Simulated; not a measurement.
# LaGe, PBE: a self-consistent calculation at fixed positions

Program: an electronic-structure code (development build), plane waves with its own PAW datasets. The cell is a known structure type with other elements put in, at an estimated volume. It was generated, and needn't be a real material.

## Input

Lengths are in Å, energies in eV and positions fractional. Keys for the starting density, mixing and convergence are left out.

```yaml
crystal:
  lattice:
    - [0.0, 3.095383, 3.095383]
    - [3.095383, 0.0, 3.095383]
    - [3.095383, 3.095383, 0.0]
  atoms:
    - { symbol: La, position: [0.0, 0.0, 0.0] }
    - { symbol: Ge, position: [0.5, 0.5, 0.5] }
kpoints:
  mp_grid: { grid: [5, 5, 5], shift: [0.0, 0.0, 0.0] }
magnetization:
  spin_polarized: false
scf:
  occupations: { method: fermi_dirac }
  lower_state_search: "off"
hamiltonian:
  pseudopotentials: { kind: paw }
  xc: pbe
basis:
  ecutwfc: 420
```

## Result

- Free energy: -10546.3751 eV per cell, -5273.1876 eV per atom (its zero depends on the PAW datasets)
- Energy extrapolated to zero smearing: -10546.3378 eV per cell
- Valence electrons: 25
- k-points at the start of the run: 10
- Spin: not polarised

Electrons near each atom are the smooth valence density's integral over a sphere (radii in Å: La 1.40, Ge 1.40). The spheres may overlap, only waves up to 11 Å⁻¹ are summed, and the values aren't ionic charges.

| Atom | Electrons |
|---|---|
| La 1 | 8.23 |
| Ge 2 | 12.96 |

Long-wave Fourier components of the smooth valence density, as the integral over the cell of the density times exp(-iG·r), in electrons:

| h k l | d, Å | Re | Im |
|---|---|---|---|
| 0 0 1 | 3.574 | -5.47 | 0.00 |
| 0 1 0 | 3.574 | -5.47 | 0.00 |
| 1 0 0 | 3.574 | -5.47 | 0.00 |
| 1 1 1 | 3.574 | -5.47 | 0.00 |
| 0 1 1 | 3.095 | 14.0 | 0.00 |
| 1 0 1 | 3.095 | 14.0 | 0.00 |
| 1 1 0 | 3.095 | 14.0 | 0.00 |
| 0 1 -1 | 2.189 | 9.74 | 0.00 |
| 1 0 -1 | 2.189 | 9.74 | 0.00 |
| 1 1 2 | 2.189 | 9.74 | 0.00 |
| 1 2 1 | 2.189 | 9.74 | 0.00 |
| 1 -1 0 | 2.189 | 9.74 | 0.00 |
| 2 1 1 | 2.189 | 9.74 | 0.00 |
| 0 1 2 | 1.867 | -5.76 | 0.00 |

This state isn't known to be the ground state.
